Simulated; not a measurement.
# Ag4HgC2, r2SCAN: a self-consistent calculation at fixed positions

Program: an electronic-structure code (development build), plane waves with its own PAW datasets. The cell is a known structure type with other elements put in, then strained and with its atoms displaced. It was generated, and needn't be a real material.

## Input

Lengths are in Å, energies in eV and positions fractional. Keys for the starting density, mixing and convergence are left out.

```yaml
crystal:
  lattice:
    - [4.863466, 0.012492, -0.008203]
    - [-2.420914, 4.161692, -0.007357]
    - [-0.021106, -2.801032, 7.587706]
  atoms:
    - { symbol: Ag, position: [0.196515, 0.380674, 0.571747] }
    - { symbol: Ag, position: [0.7932, 0.569142, 0.384043] }
    - { symbol: Hg, position: [0.016674, 0.008962, 0.984388] }
    - { symbol: C, position: [0.112188, 0.197661, 0.282823] }
    - { symbol: C, position: [0.910815, 0.789955, 0.719002] }
    - { symbol: Ag, position: [0.402615, 0.803134, 0.194166] }
    - { symbol: Ag, position: [0.598512, 0.206814, 0.809453] }
kpoints:
  mp_grid: { grid: [4, 5, 3], shift: [0.0, 0.0, 0.5] }
magnetization:
  spin_polarized: false
scf:
  occupations: { method: gaussian, width: 0.1573 }
  lower_state_search: "off"
hamiltonian:
  pseudopotentials: { kind: paw }
  xc: r2scan
basis:
  ecutwfc: 500
```

## Result

- Free energy: -44735.5916 eV per cell, -6390.7988 eV per atom (its zero depends on the PAW datasets)
- Energy extrapolated to zero smearing: -44735.5725 eV per cell
- Valence electrons: 104
- k-points at the start of the run: 31
- Spin: not polarised

Electrons near each atom are the smooth valence density's integral over a sphere (radii in Å: Ag 1.40, Hg 1.40, C 1.06). The spheres may overlap, only waves up to 11 Å⁻¹ are summed, and the values aren't ionic charges.

| Atom | Electrons |
|---|---|
| Ag 1 | 17.90 |
| Ag 2 | 17.83 |
| Hg 3 | 18.78 |
| C 4 | 3.25 |
| C 5 | 3.31 |
| Ag 6 | 17.82 |
| Ag 7 | 17.82 |

Long-wave Fourier components of the smooth valence density, as its integral over the cell times exp(-iG·r), in electrons:

| h k l | d, Å | Re | Im |
|---|---|---|---|
| 0 0 1 | 7.580 | 0.21 | -2.41 |
| 1 0 0 | 4.135 | 4.42 | -1.54 |
| 1 -1 0 | 4.122 | 4.58 | -3.04 |
| 0 1 -1 | 4.104 | 8.07 | -1.46 |
| 1 0 -1 | 3.956 | 1.58 | -0.68 |
| 1 -1 1 | 3.932 | 3.15 | 0.30 |
| 0 1 0 | 3.906 | 1.15 | -4.88 |
| 0 0 2 | 3.790 | -1.91 | 6.44 |
| 1 0 1 | 3.374 | -5.22 | 1.83 |
| 1 -1 -1 | 3.374 | -5.71 | -4.60 |
| 0 1 -2 | 3.370 | -8.06 | -4.01 |
| 1 0 -2 | 3.099 | 58.3 | -9.29 |
| 1 -1 2 | 3.082 | 59.2 | 6.45 |
| 0 1 1 | 3.064 | 58.2 | 6.77 |

This state isn't known to be the ground state.
